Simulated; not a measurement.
# Zn2CoTeN6, BLYP: a self-consistent calculation at fixed positions

Program: an electronic-structure code (development build), plane waves with its own PAW datasets. The cell is a known structure type with other elements put in, at an estimated volume. It was generated, and needn't be a real material.

## Input

Lengths are in Å, energies in eV and positions fractional. Keys for the starting density, mixing and convergence are left out.

```yaml
crystal:
  lattice:
    - [-2.615789, 2.615789, 3.698173]
    - [2.615789, -2.615789, 3.698173]
    - [2.615789, 2.615789, -3.698173]
  atoms:
    - { symbol: Zn, position: [0.25, 0.75, 0.5] }
    - { symbol: Zn, position: [0.75, 0.25, 0.5] }
    - { symbol: Co, position: [0.0, 0.0, 0.0] }
    - { symbol: Te, position: [0.5, 0.5, 0.0] }
    - { symbol: "N", position: [0.26145, 0.26145, 0.5229] }
    - { symbol: "N", position: [0.26145, 0.73855, 0.0] }
    - { symbol: "N", position: [0.73855, 0.73855, 0.4771] }
    - { symbol: "N", position: [0.73855, 0.26145, 0.0] }
    - { symbol: "N", position: [0.2596, 0.2596, 0.0] }
    - { symbol: "N", position: [0.7404, 0.7404, 0.0] }
kpoints:
  mp_grid: { grid: [4, 4, 5], shift: [0.0, 0.0, 0.5] }
magnetization:
  spin_polarized: false
scf:
  occupations: { method: cold, width: 0.0223 }
  lower_state_search: "off"
hamiltonian:
  pseudopotentials: { kind: paw }
  xc: blyp
basis:
  ecutwfc: 420
```

## Result

- Free energy: -21078.9353 eV per cell, -2107.8935 eV per atom (its zero depends on the PAW datasets)
- Energy extrapolated to zero smearing: -21078.9346 eV per cell
- Valence electrons: 87
- k-points at the start of the run: 27
- Spin: not polarised

Electrons near each atom are the smooth valence density's integral over a sphere (radii in Å: Zn 1.40, Co 1.39, Te 1.40, N 1.02). The spheres may overlap, only waves up to 11 Å⁻¹ are summed, and the values aren't ionic charges.

| Atom | Electrons |
|---|---|
| Zn 1 | 10.79 |
| Zn 2 | 10.79 |
| Co 3 | 17.73 |
| Te 4 | 17.50 |
| N 5 | 5.03 |
| N 6 | 5.03 |
| N 7 | 5.03 |
| N 8 | 5.03 |
| N 9 | 5.02 |
| N 10 | 5.02 |

Long-wave Fourier components of the smooth valence density, as its integral over the cell times exp(-iG·r), in electrons:

| h k l | d, Å | Re | Im |
|---|---|---|---|
| 0 1 0 | 4.271 | 0.86 | 0.00 |
| 0 1 -1 | 4.271 | 0.86 | 0.00 |
| 1 0 0 | 4.271 | 0.86 | 0.00 |
| 1 0 -1 | 4.271 | 0.86 | 0.00 |
| 0 0 1 | 3.699 | 13.9 | 0.00 |
| 1 -1 0 | 3.699 | 13.9 | 0.00 |
| 1 1 -1 | 3.698 | 13.9 | 0.00 |
| 1 -1 1 | 2.616 | 29.2 | 0.00 |
| 1 -1 -1 | 2.616 | 29.2 | 0.00 |
| 0 2 -1 | 2.615 | 29.2 | 0.00 |
| 1 1 0 | 2.615 | 29.2 | 0.00 |
| 1 1 -2 | 2.615 | 29.2 | 0.00 |
| 2 0 -1 | 2.615 | 29.2 | 0.00 |
| 0 1 1 | 2.231 | 3.89 | 0.00 |

This state isn't known to be the ground state.
